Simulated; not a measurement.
# SnS, PBE: a self-consistent calculation at fixed positions

Program: an electronic-structure code (development build), plane waves with its own PAW datasets. The system is an isolated atom, molecule or cluster in a periodic box.

## Input

Lengths are in Å, energies in eV and positions fractional. Keys for the starting density, mixing and convergence are left out.

```yaml
crystal:
  lattice:
    - [12.606063, 0.0, 0.0]
    - [0.0, 11.404036, 0.0]
    - [0.0, 0.0, 11.091354]
  atoms:
    - { symbol: Sn, position: [0.236759, 0.541935, 0.352669] }
    - { symbol: S, position: [0.327761, 0.357443, 0.456538] }
kpoints:
  mp_grid: { grid: [1, 1, 1], shift: [0.0, 0.0, 0.0] }
magnetization:
  spin_polarized: false
scf:
  occupations: { method: fermi_dirac, width: 0.0379 }
  lower_state_search: "off"
hamiltonian:
  pseudopotentials: { kind: paw }
  xc: pbe
basis:
  ecutwfc: 420
```

## Result

- Free energy: -6924.3188 eV per cell, -3462.1594 eV per atom (its zero depends on the PAW datasets)
- Energy extrapolated to zero smearing: -6924.3188 eV per cell
- Valence electrons: 20
- k-points at the start of the run: 1
- Spin: not polarised

Electrons near each atom are the smooth valence density's integral over a sphere (radii in Å: Sn 1.40, S 1.32). The spheres may overlap, only waves up to 11 Å⁻¹ are summed, and the values aren't ionic charges.

| Atom | Electrons |
|---|---|
| Sn 1 | 11.93 |
| S 2 | 4.96 |

Long-wave Fourier components of the smooth valence density, as its integral over the cell times exp(-iG·r), in electrons:

| h k l | d, Å | Re | Im |
|---|---|---|---|
| 1 0 0 | 12.606 | -1.74 | -18.4 |
| 0 1 0 | 11.404 | -16.3 | -1.30 |
| 0 0 1 | 11.091 | -13.5 | -12.0 |
| 1 1 0 | 8.457 | 0.02 | 17.6 |
| 1 -1 0 | 8.457 | 1.36 | 12.9 |
| 1 0 1 | 8.327 | -9.41 | 12.2 |
| 1 0 -1 | 8.327 | 13.2 | 12.4 |
| 0 1 1 | 7.951 | 12.0 | 12.8 |
| 0 1 -1 | 7.951 | 9.22 | -8.25 |
| 1 1 1 | 6.725 | 11.5 | -12.9 |
| 1 1 -1 | 6.725 | -10.1 | -10.6 |
| 1 -1 1 | 6.725 | 6.64 | -5.98 |
| 1 -1 -1 | 6.725 | -11.8 | -9.64 |
| 2 0 0 | 6.303 | -14.6 | 2.28 |

This state isn't known to be the ground state.
